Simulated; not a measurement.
# DyO6ReBa2, a composed functional: a self-consistent calculation at fixed positions

Program: an electronic-structure code (development build), plane waves with its own PAW datasets. The cell matches entry 1534224 of the Crystallography Open Database, at 0.978 times its volume per atom.

## Input

Lengths are in Å, energies in eV and positions fractional. Keys for the starting density, mixing and convergence are left out.

```yaml
crystal:
  lattice:
    - [0.0, 4.164215, 4.164215]
    - [4.164215, 0.0, 4.164215]
    - [4.164215, 4.164215, 0.0]
  atoms:
    - { symbol: Dy, position: [0.5, 0.5, 0.5] }
    - { symbol: O, position: [0.75, 0.25, 0.25] }
    - { symbol: O, position: [0.25, 0.75, 0.25] }
    - { symbol: O, position: [0.25, 0.75, 0.75] }
    - { symbol: O, position: [0.75, 0.25, 0.75] }
    - { symbol: O, position: [0.25, 0.25, 0.75] }
    - { symbol: O, position: [0.75, 0.75, 0.25] }
    - { symbol: Re, position: [0.0, 0.0, 0.0] }
    - { symbol: Ba, position: [0.25, 0.25, 0.25] }
    - { symbol: Ba, position: [0.75, 0.75, 0.75] }
kpoints:
  mp_grid: { grid: [4, 4, 4], shift: [0.0, 0.0, 0.0] }
magnetization:
  spin_polarized: false
scf:
  occupations: { method: fermi_dirac }
  lower_state_search: "off"
hamiltonian:
  pseudopotentials: { kind: paw }
  xc: { exchange: rpbe, correlation: lyp }
basis:
  ecutwfc: 420
```

## Result

- Free energy: -36809.2607 eV per cell, -3680.9261 eV per atom (its zero depends on the PAW datasets)
- Energy extrapolated to zero smearing: -36808.9326 eV per cell
- Valence electrons: 91
- k-points at the start of the run: 8
- Spin: not polarised

Electrons near each atom are the smooth valence density's integral over a sphere (radii in Å: Dy 1.40, O 0.95, Re 1.40, Ba 1.40). The spheres may overlap, only waves up to 11 Å⁻¹ are summed, and the values aren't ionic charges.

| Atom | Electrons |
|---|---|
| Dy 1 | 18.71 |
| O 2 | 5.71 |
| O 3 | 5.71 |
| O 4 | 5.71 |
| O 5 | 5.71 |
| O 6 | 5.71 |
| O 7 | 5.71 |
| Re 8 | 13.67 |
| Ba 9 | 7.38 |
| Ba 10 | 7.38 |

Long-wave Fourier components of the smooth valence density, as its integral over the cell times exp(-iG·r), in electrons:

| h k l | d, Å | Re | Im |
|---|---|---|---|
| 0 0 1 | 4.808 | -4.84 | 0.00 |
| 0 1 0 | 4.808 | -4.84 | 0.00 |
| 1 0 0 | 4.808 | -4.84 | 0.00 |
| 1 1 1 | 4.808 | -4.84 | 0.00 |
| 0 1 1 | 4.164 | 25.4 | 0.00 |
| 1 0 1 | 4.164 | 25.4 | 0.00 |
| 1 1 0 | 4.164 | 25.4 | 0.00 |
| 1 2 1 | 2.945 | 18.1 | 0.00 |
| 2 1 1 | 2.945 | 18.1 | 0.00 |
| 0 1 -1 | 2.945 | 18.1 | 0.00 |
| 1 0 -1 | 2.945 | 18.1 | 0.00 |
| 1 1 2 | 2.945 | 18.1 | 0.00 |
| 1 -1 0 | 2.945 | 18.1 | 0.00 |
| 0 1 2 | 2.511 | -4.42 | 0.00 |

This state isn't known to be the ground state.
